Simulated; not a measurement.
# Rh2Sn, a composed functional: a self-consistent calculation at fixed positions

Program: an electronic-structure code (development build), plane waves with its own PAW datasets. The cell is a crystal's, with a point defect. It was generated, and needn't be a real material.

## Input

Lengths are in Å, energies in eV and positions fractional. Keys for the starting density, mixing and convergence are left out.

```yaml
crystal:
  lattice:
    - [0.099355, 3.230989, 3.137022]
    - [3.137096, -0.043442, 3.279819]
    - [3.006953, 3.243642, 0.086702]
  atoms:
    - { symbol: Rh, position: [0.251961, 0.241719, 0.271844] }
    - { symbol: Rh, position: [0.726605, 0.76356, 0.755114] }
    - { symbol: Sn, position: [0.494528, 0.447106, 0.480186] }
kpoints:
  mp_grid: { grid: [5, 5, 5], shift: [0.0, 0.5, 0.0] }
magnetization:
  spin_polarized: false
scf:
  occupations: { method: gaussian, width: 0.1743 }
  lower_state_search: "off"
hamiltonian:
  pseudopotentials: { kind: paw }
  xc: { exchange: r2scan, correlation: pbe }
basis:
  ecutwfc: 500
```

## Result

- Free energy: -18867.1887 eV per cell, -6289.0629 eV per atom (its zero depends on the PAW datasets)
- Energy extrapolated to zero smearing: -18867.1718 eV per cell
- Valence electrons: 48
- k-points at the start of the run: 63
- Spin: not polarised

Electrons near each atom are the smooth valence density's integral over a sphere (radii in Å: Rh 1.40, Sn 1.40). The spheres may overlap, only waves up to 11 Å⁻¹ are summed, and the values aren't ionic charges.

| Atom | Electrons |
|---|---|
| Rh 1 | 16.16 |
| Rh 2 | 16.13 |
| Sn 3 | 12.48 |

Long-wave Fourier components of the smooth valence density, as the integral over the cell of the density times exp(-iG·r), in electrons:

| h k l | d, Å | Re | Im |
|---|---|---|---|
| 0 1 0 | 3.755 | -7.34 | -3.15 |
| 1 1 1 | 3.689 | -6.74 | -4.52 |
| 0 0 1 | 3.544 | -10.4 | -1.04 |
| 1 0 0 | 3.528 | -11.1 | -0.45 |
| 1 0 1 | 3.259 | -14.1 | 1.80 |
| 1 1 0 | 3.158 | -14.4 | 1.96 |
| 0 1 1 | 3.016 | -14.0 | 5.86 |
| 0 1 -1 | 2.287 | 22.1 | 2.37 |
| 1 2 1 | 2.267 | 20.1 | 3.66 |
| 2 1 1 | 2.249 | 20.9 | 3.55 |
| 1 -1 0 | 2.223 | 21.1 | -0.47 |
| 1 1 2 | 2.204 | 20.0 | 1.60 |
| 1 0 -1 | 2.105 | 19.9 | 1.69 |
| 1 -1 1 | 1.974 | -7.59 | 0.84 |

This state isn't known to be the ground state.
